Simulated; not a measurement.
# Br8Cd2, PBE: a self-consistent calculation at fixed positions

Program: an electronic-structure code (development build), plane waves with its own PAW datasets. The cell is a known structure type with other elements put in, then strained and with its atoms displaced. It was generated, and needn't be a real material.

## Input

Lengths are in Å, energies in eV and positions fractional. Keys for the starting density, mixing and convergence are left out.

```yaml
crystal:
  lattice:
    - [-4.251514, 4.422149, 3.747133]
    - [4.32294, -4.449259, 3.856405]
    - [4.185947, 4.383692, -3.777196]
  atoms:
    - { symbol: Br, position: [0.364483, 0.801376, 0.563018] }
    - { symbol: Br, position: [0.822252, 0.751766, 0.461217] }
    - { symbol: Br, position: [0.759865, 0.798542, 0.940746] }
    - { symbol: Br, position: [0.811547, 0.352076, 0.053733] }
    - { symbol: Br, position: [0.641565, 0.193211, 0.452982] }
    - { symbol: Br, position: [0.195844, 0.637904, 0.948145] }
    - { symbol: Br, position: [0.250023, 0.195239, 0.062915] }
    - { symbol: Br, position: [0.209365, 0.275174, 0.563721] }
    - { symbol: Cd, position: [0.131694, 0.891958, 0.242287] }
    - { symbol: Cd, position: [0.86433, 0.115635, 0.737365] }
kpoints:
  mp_grid: { grid: [3, 3, 3], shift: [0.5, 0.5, 0.5] }
magnetization:
  spin_polarized: false
scf:
  occupations: { method: fermi_dirac }
  lower_state_search: "off"
hamiltonian:
  pseudopotentials: { kind: paw }
  xc: pbe
basis:
  ecutwfc: 420
```

## Result

- Free energy: -38775.5443 eV per cell, -3877.5544 eV per atom (its zero depends on the PAW datasets)
- Energy extrapolated to zero smearing: -38775.3291 eV per cell
- Valence electrons: 96
- k-points at the start of the run: 14
- Spin: not polarised

Electrons near each atom are the smooth valence density's integral over a sphere (radii in Å: Br 1.40, Cd 1.40). The spheres may overlap, only waves up to 11 Å⁻¹ are summed, and the values aren't ionic charges.

| Atom | Electrons |
|---|---|
| Br 1 | 5.90 |
| Br 2 | 5.97 |
| Br 3 | 5.95 |
| Br 4 | 5.94 |
| Br 5 | 5.96 |
| Br 6 | 5.95 |
| Br 7 | 5.93 |
| Br 8 | 5.94 |
| Cd 9 | 18.64 |
| Cd 10 | 18.68 |

Long-wave Fourier components of the smooth valence density, as its integral over the cell times exp(-iG·r), in electrons:

| h k l | d, Å | Re | Im |
|---|---|---|---|
| 1 -1 0 | 6.165 | 0.78 | 0.31 |
| 0 0 1 | 6.072 | -0.71 | 1.15 |
| 0 1 -1 | 5.774 | -22.2 | 2.12 |
| 1 0 0 | 5.735 | 24.3 | -0.03 |
| 0 1 0 | 5.722 | 26.3 | -0.66 |
| 1 0 -1 | 5.617 | 27.3 | -1.17 |
| 1 -1 1 | 4.402 | -36.2 | -2.92 |
| 1 -1 -1 | 4.253 | 35.8 | -1.17 |
| 1 1 -1 | 3.801 | 4.30 | -1.21 |
| 1 -2 1 | 3.515 | -13.5 | -3.45 |
| 2 -1 0 | 3.473 | -12.3 | -1.77 |
| 1 -2 0 | 3.465 | -11.5 | -2.14 |
| 1 0 1 | 3.464 | -14.0 | -2.09 |
| 0 1 -2 | 3.457 | -13.9 | 3.55 |

This state isn't known to be the ground state.
